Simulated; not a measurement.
# S4Ga2Ag2, r2SCAN with spin-orbit coupling: a self-consistent calculation at fixed positions

Program: an electronic-structure code (development build), plane waves with its own PAW datasets. The cell is strained, with displaced atoms. It was generated, and needn't be a real material.

## Input

Lengths are in Å, energies in eV and positions fractional. Keys for the starting density, mixing and convergence are left out.

```yaml
crystal:
  lattice:
    - [3.997116, 3.948742, -0.017516]
    - [3.996923, -3.948548, -0.038004]
    - [3.881763, -0.012367, -4.828443]
  atoms:
    - { symbol: S, position: [0.012812, 0.729231, 0.731508] }
    - { symbol: S, position: [0.702362, 0.994918, 0.270454] }
    - { symbol: Ga, position: [0.610589, 0.335295, 0.998054] }
    - { symbol: Ga, position: [0.422703, 0.59953, 0.450054] }
    - { symbol: S, position: [0.499849, 0.296876, 0.73236] }
    - { symbol: S, position: [0.24452, 0.520469, 0.234908] }
    - { symbol: Ag, position: [0.097304, 0.907046, 0.023894] }
    - { symbol: Ag, position: [0.940987, 0.080682, 0.470994] }
kpoints:
  mp_grid: { grid: [4, 4, 4], shift: [0.5, 0.0, 0.0] }
magnetization:
  noncollinear: true
  spin_orbit: true
scf:
  occupations: { method: fermi_dirac }
hamiltonian:
  pseudopotentials: { kind: paw_fr }
  xc: r2scan
basis:
  ecutwfc: 500
```

## Result

- Free energy: -26392.3717 eV per cell, -3299.0465 eV per atom (its zero depends on the PAW datasets)
- Energy extrapolated to zero smearing: -26392.3717 eV per cell
- Valence electrons: 88
- k-points at the start of the run: 32
- Spin: spinor wavefunctions, with every site's spin moment under 0.01 μB

Electrons near each atom are the smooth valence density's integral over a sphere (radii in Å: S 1.32, Ga 1.40, Ag 1.40). The spheres may overlap, only waves up to 11 Å⁻¹ are summed, and the values aren't ionic charges.

| Atom | Electrons |
|---|---|
| S 1 | 5.66 |
| S 2 | 5.76 |
| Ga 3 | 12.42 |
| Ga 4 | 12.65 |
| S 5 | 5.79 |
| S 6 | 5.60 |
| Ag 7 | 18.35 |
| Ag 8 | 18.50 |

Long-wave Fourier components of the smooth valence density, as the integral over the cell of the density times exp(-iG·r), in electrons:

| h k l | d, Å | Re | Im |
|---|---|---|---|
| 1 0 0 | 4.882 | 8.89 | -2.10 |
| 0 1 0 | 4.867 | 11.1 | -0.99 |
| 0 1 1 | 4.832 | 4.02 | -2.86 |
| 1 0 1 | 4.816 | -2.60 | -4.47 |
| 0 0 1 | 4.801 | -0.52 | -8.38 |
| 1 1 1 | 3.997 | -0.67 | -0.75 |
| 1 -1 0 | 3.949 | 16.5 | -3.28 |
| 1 1 0 | 3.098 | 43.5 | 10.6 |
| 1 -1 -1 | 3.058 | -21.8 | -35.6 |
| 1 1 2 | 3.046 | 42.1 | -4.56 |
| 1 -1 1 | 3.042 | 4.48 | -39.6 |
| 0 2 1 | 2.809 | -12.0 | 24.8 |
| 2 0 1 | 2.809 | -7.28 | -29.2 |
| 1 0 -1 | 2.800 | 0.97 | -1.48 |

This state isn't known to be the ground state.
